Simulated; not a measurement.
# Ni4Sb4Se4, r2SCAN: a self-consistent calculation at fixed positions

Program: an electronic-structure code (development build), plane waves with its own PAW datasets. The cell is a known structure type with other elements put in, at an estimated volume. It was generated, and needn't be a real material.

## Input

Lengths are in Å, energies in eV and positions fractional. Keys for the starting density, mixing and convergence are left out.

```yaml
crystal:
  lattice:
    - [6.114259, 0.0, 0.0]
    - [0.0, 6.114259, 0.0]
    - [0.0, 0.0, 6.114259]
  atoms:
    - { symbol: Ni, position: [0.99802, 0.99802, 0.99802] }
    - { symbol: Ni, position: [0.50198, 0.00198, 0.49802] }
    - { symbol: Ni, position: [0.49802, 0.50198, 0.00198] }
    - { symbol: Ni, position: [0.00198, 0.49802, 0.50198] }
    - { symbol: Sb, position: [0.62709, 0.62709, 0.62709] }
    - { symbol: Sb, position: [0.87291, 0.37291, 0.12709] }
    - { symbol: Sb, position: [0.12709, 0.87291, 0.37291] }
    - { symbol: Sb, position: [0.37291, 0.12709, 0.87291] }
    - { symbol: Se, position: [0.37278, 0.37278, 0.37278] }
    - { symbol: Se, position: [0.12722, 0.62722, 0.87278] }
    - { symbol: Se, position: [0.87278, 0.12722, 0.62722] }
    - { symbol: Se, position: [0.62722, 0.87278, 0.12722] }
kpoints:
  mp_grid: { grid: [3, 3, 3], shift: [0.5, 0.5, 0.5] }
magnetization:
  spin_polarized: false
scf:
  occupations: { method: fermi_dirac, width: 0.0263 }
  lower_state_search: "off"
hamiltonian:
  pseudopotentials: { kind: paw }
  xc: r2scan
basis:
  ecutwfc: 500
```

## Result

- Free energy: -71293.7962 eV per cell, -5941.1497 eV per atom (its zero depends on the PAW datasets)
- Energy extrapolated to zero smearing: -71293.7823 eV per cell
- Valence electrons: 196
- k-points at the start of the run: 4
- Spin: not polarised

Electrons near each atom are the smooth valence density's integral over a sphere (radii in Å: Ni 1.38, Sb 1.40, Se 1.40). The spheres may overlap, only waves up to 11 Å⁻¹ are summed, and the values aren't ionic charges.

| Atom | Electrons |
|---|---|
| Ni 1 | 17.78 |
| Ni 2 | 17.78 |
| Ni 3 | 17.78 |
| Ni 4 | 17.78 |
| Sb 5 | 13.11 |
| Sb 6 | 13.11 |
| Sb 7 | 13.11 |
| Sb 8 | 13.11 |
| Se 9 | 15.11 |
| Se 10 | 15.11 |
| Se 11 | 15.11 |
| Se 12 | 15.11 |

Long-wave Fourier components of the smooth valence density, as its integral over the cell times exp(-iG·r), in electrons:

| h k l | d, Å | Re | Im |
|---|---|---|---|
| 0 1 1 | 4.323 | 0.00 | 4.32 |
| 0 1 -1 | 4.323 | 0.00 | 4.32 |
| 1 0 1 | 4.323 | 0.00 | 4.32 |
| 1 0 -1 | 4.323 | 0.00 | -4.32 |
| 1 1 0 | 4.323 | 0.00 | 4.32 |
| 1 -1 0 | 4.323 | 0.00 | 4.32 |
| 1 1 1 | 3.530 | 28.8 | 2.96 |
| 1 1 -1 | 3.530 | 28.8 | -2.96 |
| 1 -1 1 | 3.530 | 28.8 | -2.96 |
| 1 -1 -1 | 3.530 | 28.8 | 2.96 |
| 0 0 2 | 3.057 | 52.9 | 0.00 |
| 0 2 0 | 3.057 | 52.9 | 0.00 |
| 2 0 0 | 3.057 | 52.9 | 0.00 |
| 0 1 2 | 2.734 | 0.00 | -4.66 |

This state isn't known to be the ground state.
